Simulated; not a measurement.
# Li9Al4, r2SCAN: a self-consistent calculation at fixed positions

Program: an electronic-structure code (development build), plane waves with its own PAW datasets. The cell is a slab in vacuum. It was generated, and needn't be a real material.

## Input

Lengths are in Å, energies in eV and positions fractional. Keys for the starting density, mixing and convergence are left out.

```yaml
crystal:
  lattice:
    - [4.597886, 0.0, 0.0]
    - [-2.441434, 9.876973, 0.0]
    - [0.0, 0.0, 16.755725]
  atoms:
    - { symbol: Li, position: [0.795235, 0.540578, 0.021453] }
    - { symbol: Li, position: [0.215536, 0.522787, 0.133692] }
    - { symbol: Al, position: [0.855092, 0.750228, 0.142168] }
    - { symbol: Al, position: [0.161658, 0.301298, 0.018204] }
    - { symbol: Li, position: [0.023762, 0.948279, 0.276777] }
    - { symbol: Li, position: [0.116449, 0.261332, 0.194314] }
    - { symbol: Li, position: [0.637304, 0.249019, 0.274828] }
    - { symbol: Li, position: [0.487755, 0.971069, 0.185398] }
    - { symbol: Al, position: [0.637089, 0.262844, 0.093751] }
    - { symbol: Al, position: [0.388122, 0.79156, 0.062798] }
    - { symbol: Li, position: [0.735036, 0.476751, 0.218218] }
    - { symbol: Li, position: [0.38566, 0.718786, 0.249405] }
    - { symbol: Li, position: [0.037924, 0.026457, 0.076054] }
kpoints:
  mp_grid: { grid: [4, 2, 1], shift: [0.5, 0.5, 0.0] }
magnetization:
  spin_polarized: false
scf:
  occupations: { method: fermi_dirac, width: 0.0845 }
  lower_state_search: "off"
hamiltonian:
  pseudopotentials: { kind: paw }
  xc: r2scan
basis:
  ecutwfc: 500
```

## Result

- Free energy: -4004.3859 eV per cell, -308.0297 eV per atom (its zero depends on the PAW datasets)
- Energy extrapolated to zero smearing: -4004.3172 eV per cell
- Valence electrons: 39
- k-points at the start of the run: 4
- Spin: not polarised

Electrons near each atom are the smooth valence density's integral over a sphere (radii in Å: Li 1.40, Al 1.40). The spheres may overlap, only waves up to 11 Å⁻¹ are summed, and the values aren't ionic charges.

| Atom | Electrons |
|---|---|
| Li 1 | 2.39 |
| Li 2 | 2.58 |
| Al 3 | 1.92 |
| Al 4 | 1.82 |
| Li 5 | 2.38 |
| Li 6 | 2.61 |
| Li 7 | 2.42 |
| Li 8 | 2.58 |
| Al 9 | 1.89 |
| Al 10 | 1.81 |
| Li 11 | 2.53 |
| Li 12 | 2.46 |
| Li 13 | 2.44 |

Long-wave Fourier components of the smooth valence density, as its integral over the cell times exp(-iG·r), in electrons:

| h k l | d, Å | Re | Im |
|---|---|---|---|
| 0 0 1 | 16.756 | 19.0 | -26.1 |
| 0 1 0 | 9.877 | -1.18 | -1.23 |
| 0 1 1 | 8.509 | -2.57 | -1.13 |
| 0 1 -1 | 8.509 | -2.02 | -0.09 |
| 0 0 2 | 8.378 | -5.97 | -16.0 |
| 0 1 2 | 6.389 | -1.55 | 0.80 |
| 0 1 -2 | 6.389 | -2.52 | -1.47 |
| 0 0 3 | 5.585 | -2.99 | 0.89 |
| 0 2 0 | 4.939 | -0.12 | 1.90 |
| 0 1 3 | 4.862 | 0.68 | -0.47 |
| 0 1 -3 | 4.862 | -0.40 | -1.10 |
| 0 2 1 | 4.737 | 2.69 | 0.48 |
| 0 2 -1 | 4.737 | -0.77 | -0.28 |
| 1 -1 0 | 4.492 | -0.63 | -0.89 |

This state isn't known to be the ground state.
